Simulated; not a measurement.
# P2K4Be, r2SCAN: a self-consistent calculation at fixed positions

Program: an electronic-structure code (development build), plane waves with its own PAW datasets. The cell is strained, with displaced atoms. It was generated, and needn't be a real material.

## Input

Lengths are in Å, energies in eV and positions fractional. Keys for the starting density, mixing and convergence are left out.

```yaml
crystal:
  lattice:
    - [5.403907, -0.010331, -0.007397]
    - [-2.7109, 4.76446, -0.014535]
    - [-0.005125, -3.204425, 8.30978]
  atoms:
    - { symbol: P, position: [0.077384, 0.148, 0.230617] }
    - { symbol: P, position: [0.903064, 0.819171, 0.759201] }
    - { symbol: K, position: [0.380486, 0.770499, 0.12978] }
    - { symbol: K, position: [0.621689, 0.252921, 0.867916] }
    - { symbol: K, position: [0.210346, 0.411376, 0.622727] }
    - { symbol: K, position: [0.781388, 0.582793, 0.375014] }
    - { symbol: Be, position: [0.029122, 0.012333, 0.999402] }
kpoints:
  mp_grid: { grid: [4, 4, 2], shift: [0.0, 0.0, 0.5] }
magnetization:
  spin_polarized: false
scf:
  occupations: { method: fermi_dirac }
  lower_state_search: "off"
hamiltonian:
  pseudopotentials: { kind: paw }
  xc: r2scan
basis:
  ecutwfc: 500
```

## Result

- Free energy: -7785.0614 eV per cell, -1112.1516 eV per atom (its zero depends on the PAW datasets)
- Energy extrapolated to zero smearing: -7785.0614 eV per cell
- Valence electrons: 48
- k-points at the start of the run: 16
- Spin: not polarised

Electrons near each atom are the smooth valence density's integral over a sphere (radii in Å: P 1.39, K 1.40, Be 1.31). The spheres may overlap, only waves up to 11 Å⁻¹ are summed, and the values aren't ionic charges.

| Atom | Electrons |
|---|---|
| P 1 | 4.55 |
| P 2 | 4.50 |
| K 3 | 7.86 |
| K 4 | 7.86 |
| K 5 | 7.85 |
| K 6 | 7.85 |
| Be 7 | 2.26 |

Long-wave Fourier components of the smooth valence density, as the integral over the cell of the density times exp(-iG·r), in electrons:

| h k l | d, Å | Re | Im |
|---|---|---|---|
| 0 0 1 | 8.297 | 2.04 | 0.05 |
| 0 1 -1 | 4.681 | 1.80 | 1.16 |
| 1 -1 0 | 4.624 | 1.98 | -1.01 |
| 1 0 0 | 4.605 | 0.52 | 0.30 |
| 0 1 0 | 4.434 | -5.97 | 0.03 |
| 1 -1 1 | 4.405 | -6.72 | -0.31 |
| 1 0 -1 | 4.399 | -5.79 | -0.27 |
| 0 0 2 | 4.149 | -6.25 | -0.44 |
| 0 1 -2 | 3.794 | -7.11 | 0.97 |
| 1 -1 -1 | 3.752 | -7.89 | -0.61 |
| 1 0 1 | 3.735 | -7.27 | -0.14 |
| 0 1 1 | 3.427 | 16.5 | -0.84 |
| 1 0 -2 | 3.425 | 16.5 | -0.12 |
| 1 -1 2 | 3.423 | 16.0 | 0.75 |

This state isn't known to be the ground state.
